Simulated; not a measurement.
# PbTiO3, r2SCAN50: a self-consistent calculation at fixed positions

Program: an electronic-structure code (development build), plane waves with its own PAW datasets. The cell matches entry 9011190 of the Crystallography Open Database, at 1.004 times its volume per atom.

## Input

Lengths are in Å, energies in eV and positions fractional. Keys for the starting density, mixing and convergence are left out.

```yaml
crystal:
  lattice:
    - [3.899564, 0.0, 0.0]
    - [0.0, 3.899564, 0.0]
    - [0.0, 0.0, 4.175887]
  atoms:
    - { symbol: Pb, position: [0.0, 0.0, 0.0] }
    - { symbol: Ti, position: [0.5, 0.5, 0.54], spin: 1.0 }
    - { symbol: O, position: [0.5, 0.5, 0.118] }
    - { symbol: O, position: [0.5, 0.0, 0.621] }
    - { symbol: O, position: [0.0, 0.5, 0.621] }
kpoints:
  mp_grid: { grid: [3, 3, 3], shift: [0, 0, 0] }
magnetization:
  spin_polarized: true
scf:
  occupations: { method: gaussian, width: 0.0322 }
hamiltonian:
  pseudopotentials: { kind: paw }
  xc: r2scan50
basis:
  ecutwfc: 500
```

## Result

The hybrid ran on the mesh above. Its free energy and density were then corrected to a 5×5×4 mesh, by adding the change that an r2SCAN run showed between the two meshes.

- Free energy: -16125.5723 eV per cell, -3225.1145 eV per atom (its zero depends on the PAW datasets)
- Valence electrons: 44
- k-points at the start of the run: 6
- Spin: collinear, with every site's spin moment under 0.01 μB

Electrons near each atom are the smooth valence density's integral over a sphere (radii in Å: Pb 1.40, Ti 1.40, O 0.95). The spheres may overlap, only waves up to 11 Å⁻¹ are summed, and the values aren't ionic charges.

| Atom | Electrons |
|---|---|
| Pb 1 | 11.78 |
| Ti 2 | 11.86 |
| O 3 | 5.79 |
| O 4 | 5.81 |
| O 5 | 5.81 |

Long-wave Fourier components of the smooth valence density, as its integral over the cell times exp(-iG·r), in electrons:

| h k l | d, Å | Re | Im |
|---|---|---|---|
| 0 0 1 | 4.176 | -2.52 | 5.78 |
| 0 1 0 | 3.900 | -4.24 | 0.00 |
| 1 0 0 | 3.900 | -4.24 | 0.00 |
| 0 1 1 | 2.850 | 10.4 | 1.28 |
| 0 1 -1 | 2.850 | 10.4 | -1.28 |
| 1 0 1 | 2.850 | 10.4 | 1.28 |
| 1 0 -1 | 2.850 | 10.4 | -1.28 |
| 1 1 0 | 2.757 | 9.03 | 0.00 |
| 1 -1 0 | 2.757 | 9.03 | 0.00 |
| 1 1 1 | 2.301 | 8.06 | -6.21 |
| 1 1 -1 | 2.301 | 8.06 | 6.21 |
| 1 -1 1 | 2.301 | 8.06 | -6.21 |
| 1 -1 -1 | 2.301 | 8.06 | 6.21 |
| 0 0 2 | 2.088 | 9.55 | -12.2 |

This state isn't known to be the ground state. A hybrid can settle in a wrong state on a partly filled d or f shell, so these values are doubtful.
